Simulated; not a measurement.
# La3SnSe, PBE: a self-consistent calculation at fixed positions

Program: an electronic-structure code (development build), plane waves with its own PAW datasets. The cell is a known structure type with other elements put in, then strained and with its atoms displaced. It was generated, and needn't be a real material.

## Input

Lengths are in Å, energies in eV and positions fractional. Keys for the starting density, mixing and convergence are left out.

```yaml
crystal:
  lattice:
    - [5.44301, -0.038636, 0.02506]
    - [-0.038636, 5.262622, 0.086806]
    - [0.02506, 0.086806, 5.191554]
  atoms:
    - { symbol: La, position: [0.492624, 0.996082, 0.001124] }
    - { symbol: La, position: [0.993381, 0.502886, 0.997538] }
    - { symbol: La, position: [0.005882, 0.003234, 0.500741] }
    - { symbol: Sn, position: [0.48932, 0.527034, 0.499919] }
    - { symbol: Se, position: [0.01387, 0.015278, 0.999498] }
kpoints:
  mp_grid: { grid: [4, 4, 4], shift: [0.5, 0.5, 0.0] }
magnetization:
  spin_polarized: false
scf:
  occupations: { method: fermi_dirac }
  lower_state_search: "off"
hamiltonian:
  pseudopotentials: { kind: paw }
  xc: pbe
basis:
  ecutwfc: 420
```

## Result

- Free energy: -30246.2600 eV per cell, -6049.2520 eV per atom (its zero depends on the PAW datasets)
- Energy extrapolated to zero smearing: -30246.1785 eV per cell
- Valence electrons: 63
- k-points at the start of the run: 32
- Spin: not polarised

Electrons near each atom are the smooth valence density's integral over a sphere (radii in Å: La 1.40, Sn 1.40, Se 1.40). The spheres may overlap, only waves up to 11 Å⁻¹ are summed, and the values aren't ionic charges.

| Atom | Electrons |
|---|---|
| La 1 | 8.36 |
| La 2 | 8.43 |
| La 3 | 8.46 |
| Sn 4 | 12.16 |
| Se 5 | 15.86 |

Long-wave Fourier components of the smooth valence density, as its integral over the cell times exp(-iG·r), in electrons:

| h k l | d, Å | Re | Im |
|---|---|---|---|
| 1 0 0 | 5.442 | 10.2 | -2.35 |
| 0 1 0 | 5.260 | 10.2 | 0.80 |
| 0 0 1 | 5.189 | 9.99 | 0.14 |
| 1 -1 0 | 3.810 | 16.4 | 1.86 |
| 1 0 1 | 3.774 | 16.6 | -0.06 |
| 0 1 1 | 3.757 | 16.4 | -2.54 |
| 1 1 0 | 3.755 | 16.4 | -4.11 |
| 1 0 -1 | 3.737 | 16.5 | -0.46 |
| 0 1 -1 | 3.634 | 16.2 | -2.39 |
| 1 -1 -1 | 3.097 | -9.62 | -2.15 |
| 1 1 1 | 3.087 | -9.91 | -1.32 |
| 1 -1 1 | 3.046 | -9.24 | -2.08 |
| 1 1 -1 | 2.999 | -9.27 | -1.33 |
| 2 0 0 | 2.721 | 27.4 | -0.46 |

This state isn't known to be the ground state.
